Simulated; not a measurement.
# Si8C8, LDA: a self-consistent calculation at fixed positions

Program: an electronic-structure code (development build), plane waves with its own PAW datasets. The cell matches entry 2310932 of the Crystallography Open Database, at 1.002 times its volume per atom.

## Input

Lengths are in Å, energies in eV and positions fractional. Keys for the starting density, mixing and convergence are left out.

```yaml
crystal:
  lattice:
    - [1.540486, 2.668198, 0.0]
    - [-1.540486, 2.668198, 0.0]
    - [0.0, 0.0, 20.158906]
  atoms:
    - { symbol: Si, position: [0.3333, 0.3334, 0.25] }
    - { symbol: Si, position: [0.6666, 0.6667, 0.75] }
    - { symbol: C, position: [0.3333, 0.3334, 0.969] }
    - { symbol: C, position: [0.6666, 0.6667, 0.469] }
    - { symbol: C, position: [0.0, 0.0, 0.094] }
    - { symbol: C, position: [0.0, 0.0, 0.594] }
    - { symbol: C, position: [0.3333, 0.3334, 0.344] }
    - { symbol: C, position: [0.6666, 0.6667, 0.844] }
    - { symbol: C, position: [0.3333, 0.3334, 0.719] }
    - { symbol: C, position: [0.6666, 0.6667, 0.219] }
    - { symbol: Si, position: [0.3333, 0.3334, 0.625] }
    - { symbol: Si, position: [0.6666, 0.6667, 0.125] }
    - { symbol: Si, position: [0.0, 0.0, 0.0] }
    - { symbol: Si, position: [0.0, 0.0, 0.5] }
    - { symbol: Si, position: [0.3333, 0.3334, 0.875] }
    - { symbol: Si, position: [0.6666, 0.6667, 0.375] }
kpoints:
  mp_grid: { grid: [7, 7, 1], shift: [0.0, 0.0, 0.5] }
magnetization:
  spin_polarized: false
scf:
  occupations: { method: fermi_dirac }
  lower_state_search: "off"
hamiltonian:
  pseudopotentials: { kind: paw }
  xc: lda
basis:
  ecutwfc: 420
```

## Result

- Free energy: -6817.5524 eV per cell, -426.0970 eV per atom (its zero depends on the PAW datasets)
- Energy extrapolated to zero smearing: -6817.5523 eV per cell
- Valence electrons: 64
- k-points at the start of the run: 16
- Spin: not polarised

Electrons near each atom are the smooth valence density's integral over a sphere (radii in Å: Si 1.40, C 1.06). The spheres may overlap, only waves up to 11 Å⁻¹ are summed, and the values aren't ionic charges.

| Atom | Electrons |
|---|---|
| Si 1 | 4.52 |
| Si 2 | 4.52 |
| C 3 | 4.23 |
| C 4 | 4.23 |
| C 5 | 4.23 |
| C 6 | 4.23 |
| C 7 | 4.23 |
| C 8 | 4.23 |
| C 9 | 4.23 |
| C 10 | 4.23 |
| Si 11 | 4.52 |
| Si 12 | 4.52 |
| Si 13 | 4.52 |
| Si 14 | 4.52 |
| Si 15 | 4.52 |
| Si 16 | 4.52 |

Long-wave Fourier components of the smooth valence density, as its integral over the cell times exp(-iG·r), in electrons:

| h k l | d, Å | Re | Im |
|---|---|---|---|
| 0 1 0 | 2.668 | -2.96 | 0.00 |
| 1 0 0 | 2.668 | -2.96 | 0.00 |
| 1 1 0 | 2.668 | -2.96 | 0.00 |
| 0 1 1 | 2.645 | 1.81 | -0.89 |
| 0 1 -1 | 2.645 | -1.81 | -0.89 |
| 1 0 1 | 2.645 | 1.81 | -0.89 |
| 1 0 -1 | 2.645 | -1.81 | -0.89 |
| 1 1 1 | 2.645 | -1.81 | 0.89 |
| 1 1 -1 | 2.645 | 1.81 | 0.89 |
| 0 1 2 | 2.579 | 4.31 | -5.95 |
| 0 1 -2 | 2.579 | 4.31 | 5.95 |
| 1 0 2 | 2.579 | 4.31 | -5.95 |
| 1 0 -2 | 2.579 | 4.31 | 5.95 |
| 1 1 2 | 2.579 | 4.31 | -5.95 |

This state isn't known to be the ground state.
